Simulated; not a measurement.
# Sr4Fe2F2O6, r2SCAN: a self-consistent calculation at fixed positions

Program: an electronic-structure code (development build), plane waves with its own PAW datasets. The cell is a slab in vacuum. It was generated, and needn't be a real material.

## Input

Lengths are in Å, energies in eV and positions fractional. Keys for the starting density, mixing and convergence are left out.

```yaml
crystal:
  lattice:
    - [13.86782, 0.0, 0.0]
    - [-1.050269, 5.378635, 0.0]
    - [0.0, 0.0, 19.61573176]
  atoms:
    - { symbol: Sr, position: [0.122928, 0.265383, 0.43332567] }
    - { symbol: Sr, position: [0.847724, 0.122404, 0.54079594] }
    - { symbol: Sr, position: [0.381015, 0.397033, 0.46964475] }
    - { symbol: Sr, position: [0.580964, 0.003387, 0.5040598] }
    - { symbol: Fe, position: [0.264333, 0.829684, 0.45655769] }
    - { symbol: Fe, position: [0.70645, 0.56381, 0.51971363] }
    - { symbol: F, position: [0.025301, 0.22518, 0.56667434] }
    - { symbol: F, position: [0.89556, 0.654346, 0.5441786] }
    - { symbol: O, position: [0.220823, 0.576951, 0.52096402] }
    - { symbol: O, position: [0.216458, 0.057377, 0.5204992] }
    - { symbol: O, position: [0.74667, 0.830875, 0.45222415] }
    - { symbol: O, position: [0.745748, 0.331872, 0.45412969] }
    - { symbol: O, position: [0.401951, 0.90155, 0.47612648] }
    - { symbol: O, position: [0.564172, 0.491803, 0.49776309] }
kpoints:
  mp_grid: { grid: [2, 4, 1], shift: [0.0, 0.5, 0.0] }
magnetization:
  spin_polarized: false
scf:
  occupations: { method: cold, width: 0.2335 }
  lower_state_search: "off"
hamiltonian:
  pseudopotentials: { kind: paw }
  xc: r2scan
efield:
  axis: 3
  dipole_correction: true
basis:
  ecutwfc: 500
```

## Result

- Free energy: -28218.1956 eV per cell, -2015.5854 eV per atom (its zero depends on the PAW datasets)
- Energy extrapolated to zero smearing: -28218.1917 eV per cell
- Valence electrons: 122
- k-points at the start of the run: 4
- Spin: not polarised

Electrons near each atom are the smooth valence density's integral over a sphere (radii in Å: Sr 1.40, Fe 1.40, F 0.96, O 0.95). The spheres may overlap, only waves up to 11 Å⁻¹ are summed, and the values aren't ionic charges.

| Atom | Electrons |
|---|---|
| Sr 1 | 7.95 |
| Sr 2 | 7.96 |
| Sr 3 | 7.97 |
| Sr 4 | 7.97 |
| Fe 5 | 15.89 |
| Fe 6 | 15.60 |
| F 7 | 6.65 |
| F 8 | 6.63 |
| O 9 | 5.45 |
| O 10 | 5.43 |
| O 11 | 5.44 |
| O 12 | 5.45 |
| O 13 | 5.58 |
| O 14 | 5.56 |

Long-wave Fourier components of the smooth valence density, as its integral over the cell times exp(-iG·r), in electrons:

| h k l | d, Å | Re | Im |
|---|---|---|---|
| 0 0 1 | 19.616 | -117 | -3.37 |
| 1 0 0 | 13.611 | -4.25 | 1.02 |
| 1 0 1 | 11.182 | -2.10 | 3.99 |
| 1 0 -1 | 11.182 | 13.0 | -6.97 |
| 0 0 2 | 9.808 | 103 | 5.80 |
| 1 0 2 | 7.957 | 5.09 | -7.69 |
| 1 0 -2 | 7.957 | -22.5 | 13.0 |
| 2 0 0 | 6.805 | -33.1 | -3.60 |
| 0 0 3 | 6.539 | -82.6 | -6.82 |
| 2 0 1 | 6.429 | 30.6 | 10.1 |
| 2 0 -1 | 6.429 | 33.6 | -3.37 |
| 1 0 3 | 5.894 | -4.89 | 10.0 |
| 1 0 -3 | 5.894 | 31.0 | -18.0 |
| 2 0 2 | 5.591 | -27.0 | -14.9 |

This state isn't known to be the ground state.
